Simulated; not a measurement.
# Ba4Si4Cl8, r2SCAN: a self-consistent calculation at fixed positions

Program: an electronic-structure code (development build), plane waves with its own PAW datasets. The cell is a known structure type with other elements put in, then strained and with its atoms displaced. It was generated, and needn't be a real material.

## Input

Lengths are in Å, energies in eV and positions fractional. Keys for the starting density, mixing and convergence are left out.

```yaml
crystal:
  lattice:
    - [6.242685, 0.030567, 0.043322]
    - [3.090363, -6.421282, -0.032439]
    - [-0.058631, -0.072242, -8.569176]
  atoms:
    - { symbol: Ba, position: [0.350559, 0.307054, 0.929223] }
    - { symbol: Ba, position: [0.169122, 0.683385, 0.445447] }
    - { symbol: Ba, position: [0.652259, 0.650831, 0.054631] }
    - { symbol: Ba, position: [0.853491, 0.287801, 0.57468] }
    - { symbol: Si, position: [0.061607, 0.901393, 0.875473] }
    - { symbol: Si, position: [0.424495, 0.108355, 0.367062] }
    - { symbol: Si, position: [0.920663, 0.109236, 0.162288] }
    - { symbol: Si, position: [0.536893, 0.906125, 0.613877] }
    - { symbol: Cl, position: [0.404502, 0.209025, 0.575614] }
    - { symbol: Cl, position: [0.100939, 0.790542, 0.058383] }
    - { symbol: Cl, position: [0.590589, 0.798007, 0.405105] }
    - { symbol: Cl, position: [0.897214, 0.193268, 0.90412] }
    - { symbol: Cl, position: [0.360649, 0.787589, 0.777702] }
    - { symbol: Cl, position: [0.141873, 0.214736, 0.236608] }
    - { symbol: Cl, position: [0.649309, 0.225151, 0.216985] }
    - { symbol: Cl, position: [0.837025, 0.810367, 0.747482] }
kpoints:
  mp_grid: { grid: [3, 3, 2], shift: [0.5, 0.5, 0.0] }
magnetization:
  spin_polarized: false
scf:
  occupations: { method: fermi_dirac }
  lower_state_search: "off"
hamiltonian:
  pseudopotentials: { kind: paw }
  xc: r2scan
total_charge: -1
basis:
  ecutwfc: 500
```

## Result

- Free energy: -35050.1756 eV per cell, -2190.6360 eV per atom (its zero depends on the PAW datasets)
- Energy extrapolated to zero smearing: -35050.0015 eV per cell
- Valence electrons: 113
- k-points at the start of the run: 10
- Spin: not polarised

Electrons near each atom are the smooth valence density's integral over a sphere (radii in Å: Ba 1.40, Si 1.40, Cl 1.28). The spheres may overlap, only waves up to 11 Å⁻¹ are summed, and the values aren't ionic charges.

| Atom | Electrons |
|---|---|
| Ba 1 | 7.51 |
| Ba 2 | 7.46 |
| Ba 3 | 7.51 |
| Ba 4 | 7.50 |
| Si 5 | 6.17 |
| Si 6 | 5.15 |
| Si 7 | 5.76 |
| Si 8 | 5.13 |
| Cl 9 | 6.83 |
| Cl 10 | 6.86 |
| Cl 11 | 6.75 |
| Cl 12 | 6.72 |
| Cl 13 | 6.73 |
| Cl 14 | 6.80 |
| Cl 15 | 6.95 |
| Cl 16 | 6.65 |

Long-wave Fourier components of the smooth valence density, as its integral over the cell times exp(-iG·r), in electrons:

| h k l | d, Å | Re | Im |
|---|---|---|---|
| 0 0 1 | 8.568 | 2.50 | 1.70 |
| 0 1 0 | 6.436 | 10.6 | -2.07 |
| 1 0 0 | 5.638 | -1.59 | -0.27 |
| 1 1 0 | 5.596 | 3.73 | -0.80 |
| 0 1 1 | 5.188 | -7.64 | 1.70 |
| 0 1 -1 | 5.105 | 4.49 | -1.50 |
| 1 0 -1 | 4.753 | 6.96 | 0.42 |
| 1 1 -1 | 4.696 | 10.8 | -1.15 |
| 1 1 1 | 4.674 | 8.17 | 0.02 |
| 1 0 1 | 4.668 | 6.78 | 1.62 |
| 0 0 2 | 4.284 | 5.94 | 0.66 |
| 0 1 2 | 3.594 | -12.2 | 3.45 |
| 1 -1 0 | 3.552 | 0.25 | 1.27 |
| 0 1 -2 | 3.539 | -2.37 | 1.27 |

This state isn't known to be the ground state.
